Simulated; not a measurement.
# NiErC2, LDA with spin-orbit coupling: a self-consistent calculation at fixed positions

Program: an electronic-structure code (development build), plane waves with its own PAW datasets. The cell is a known structure type with other elements put in, at an estimated volume. It was generated, and needn't be a real material.

## Input

Lengths are in Å, energies in eV and positions fractional. Keys for the starting density, mixing and convergence are left out.

```yaml
crystal:
  lattice:
    - [-3.48380238, 0.0, 0.0]
    - [0.0, -2.21364556, 2.96764645]
    - [0.0, 2.21364556, 2.96764645]
  atoms:
    - { symbol: Ni, position: [0.5, 0.612, 0.612], spin: 2, spin_axis: [0.1737, -0.43767, -0.8822] }
    - { symbol: Er, position: [0.0, 0.0, 0.0], spin: 3, spin_axis: [0.1737, -0.43767, -0.8822] }
    - { symbol: C, position: [0.5, 0.149, 0.455] }
    - { symbol: C, position: [0.5, 0.455, 0.149] }
kpoints:
  mp_grid: { grid: [5, 5, 5], shift: [0.5, 0.0, 0.0] }
magnetization:
  noncollinear: true
  spin_orbit: true
scf:
  occupations: { method: cold, width: 0.1272 }
hamiltonian:
  pseudopotentials: { kind: paw_fr }
  xc: lda
basis:
  ecutwfc: 420
```

## Result

- Free energy: -18137.4500 eV per cell, -4534.3625 eV per atom (its zero depends on the PAW datasets)
- Energy extrapolated to zero smearing: -18137.4453 eV per cell
- Valence electrons: 48
- k-points at the start of the run: 125
- Spin: spinor wavefunctions
- Total spin moment of the cell: about (1.5, 0.0, -1.8) μB

Electrons near each atom are the smooth valence density's integral over a sphere (radii in Å: Ni 1.38, Er 1.40, C 1.06). The spheres may overlap, only waves up to 11 Å⁻¹ are summed, and the values aren't ionic charges. The spin moments are the program's own, under a smooth weight round each atom that overlaps its neighbours', so an atom can show some of a neighbour's spin and they needn't add up to the total.

| Atom | Electrons | Spin moment (x, y, z), μB |
|---|---|---|
| Ni 1 | 18.66 | 0.02, 0.00, -0.02 |
| Er 2 | 20.10 | 1.42, 0.00, -1.74 |
| C 3 | 4.31 | 0.01, 0.00, -0.01 |
| C 4 | 4.31 | 0.01, 0.00, -0.01 |

Long-wave Fourier components of the smooth valence density, as its integral over the cell times exp(-iG·r), in electrons:

| h k l | d, Å | Re | Im |
|---|---|---|---|
| 0 0 1 | 3.549 | 3.87 | 6.56 |
| 0 1 0 | 3.549 | 3.87 | 6.56 |
| 1 0 0 | 3.484 | -4.02 | 0.00 |
| 0 1 1 | 2.968 | 12.9 | -10.6 |
| 1 0 1 | 2.486 | 22.6 | -5.93 |
| 1 0 -1 | 2.486 | 22.6 | 5.93 |
| 1 1 0 | 2.486 | 22.6 | -5.93 |
| 1 -1 0 | 2.486 | 22.6 | 5.93 |
| 1 1 1 | 2.259 | 12.2 | 9.40 |
| 1 -1 -1 | 2.259 | 12.2 | -9.40 |
| 0 1 -1 | 2.214 | 21.6 | 0.00 |
| 1 1 -1 | 1.868 | 0.27 | 0.00 |
| 1 -1 1 | 1.868 | 0.27 | 0.00 |
| 0 1 2 | 1.806 | 14.7 | 8.78 |

This state isn't known to be the ground state. An open f shell has many self-consistent states, and a run often ends in a higher one.
